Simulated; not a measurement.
# K2ScF6Na, PBE: a self-consistent calculation at fixed positions

Program: an electronic-structure code (development build), plane waves with its own PAW datasets. The cell is strained, with displaced atoms. It was generated, and needn't be a real material.

## Input

Lengths are in Å, energies in eV and positions fractional. Keys for the starting density, mixing and convergence are left out.

```yaml
crystal:
  lattice:
    - [0.00887, 4.258068, 4.239673]
    - [4.292317, -0.005054, 4.253597]
    - [4.253257, 4.232932, 0.034006]
  atoms:
    - { symbol: K, position: [0.24028, 0.252762, 0.269693] }
    - { symbol: K, position: [0.729024, 0.733234, 0.761621] }
    - { symbol: Sc, position: [0.977848, 0.988215, 0.010397] }
    - { symbol: F, position: [0.764175, 0.242082, 0.246957] }
    - { symbol: F, position: [0.220332, 0.761785, 0.260807] }
    - { symbol: F, position: [0.24471, 0.759201, 0.764985] }
    - { symbol: F, position: [0.774645, 0.220299, 0.780263] }
    - { symbol: F, position: [0.225177, 0.246434, 0.757755] }
    - { symbol: F, position: [0.756542, 0.749337, 0.24827] }
    - { symbol: Na, position: [0.489832, 0.483719, 0.50789] }
kpoints:
  mp_grid: { grid: [4, 4, 4], shift: [0.5, 0.0, 0.5] }
magnetization:
  spin_polarized: false
scf:
  occupations: { method: fermi_dirac }
  lower_state_search: "off"
hamiltonian:
  pseudopotentials: { kind: paw }
  xc: pbe
basis:
  ecutwfc: 420
```

## Result

- Free energy: -11564.0248 eV per cell, -1156.4025 eV per atom (its zero depends on the PAW datasets)
- Energy extrapolated to zero smearing: -11564.0248 eV per cell
- Valence electrons: 80
- k-points at the start of the run: 32
- Spin: not polarised

Electrons near each atom are the smooth valence density's integral over a sphere (radii in Å: K 1.40, Sc 1.40, F 0.96, Na 1.40). The spheres may overlap, only waves up to 11 Å⁻¹ are summed, and the values aren't ionic charges.

| Atom | Electrons |
|---|---|
| K 1 | 7.80 |
| K 2 | 7.80 |
| Sc 3 | 10.36 |
| F 4 | 6.71 |
| F 5 | 6.71 |
| F 6 | 6.72 |
| F 7 | 6.76 |
| F 8 | 6.72 |
| F 9 | 6.74 |
| Na 10 | 8.59 |

Long-wave Fourier components of the smooth valence density, as its integral over the cell times exp(-iG·r), in electrons:

| h k l | d, Å | Re | Im |
|---|---|---|---|
| 0 1 0 | 4.928 | 2.30 | -0.12 |
| 1 1 1 | 4.920 | 5.24 | 0.20 |
| 1 0 0 | 4.907 | 4.38 | 0.60 |
| 0 0 1 | 4.868 | 2.14 | -0.29 |
| 0 1 1 | 4.268 | 15.2 | 0.69 |
| 1 0 1 | 4.248 | 15.5 | 1.76 |
| 1 1 0 | 4.229 | 15.1 | 0.70 |
| 1 -1 0 | 3.022 | 12.5 | 1.88 |
| 1 2 1 | 3.021 | 11.7 | 3.81 |
| 2 1 1 | 3.004 | 12.0 | 2.54 |
| 1 1 2 | 3.000 | 12.3 | 3.99 |
| 0 1 -1 | 2.990 | 12.1 | 1.32 |
| 1 0 -1 | 2.987 | 11.6 | 4.63 |
| 0 2 1 | 2.582 | 0.84 | -0.47 |

This state isn't known to be the ground state.
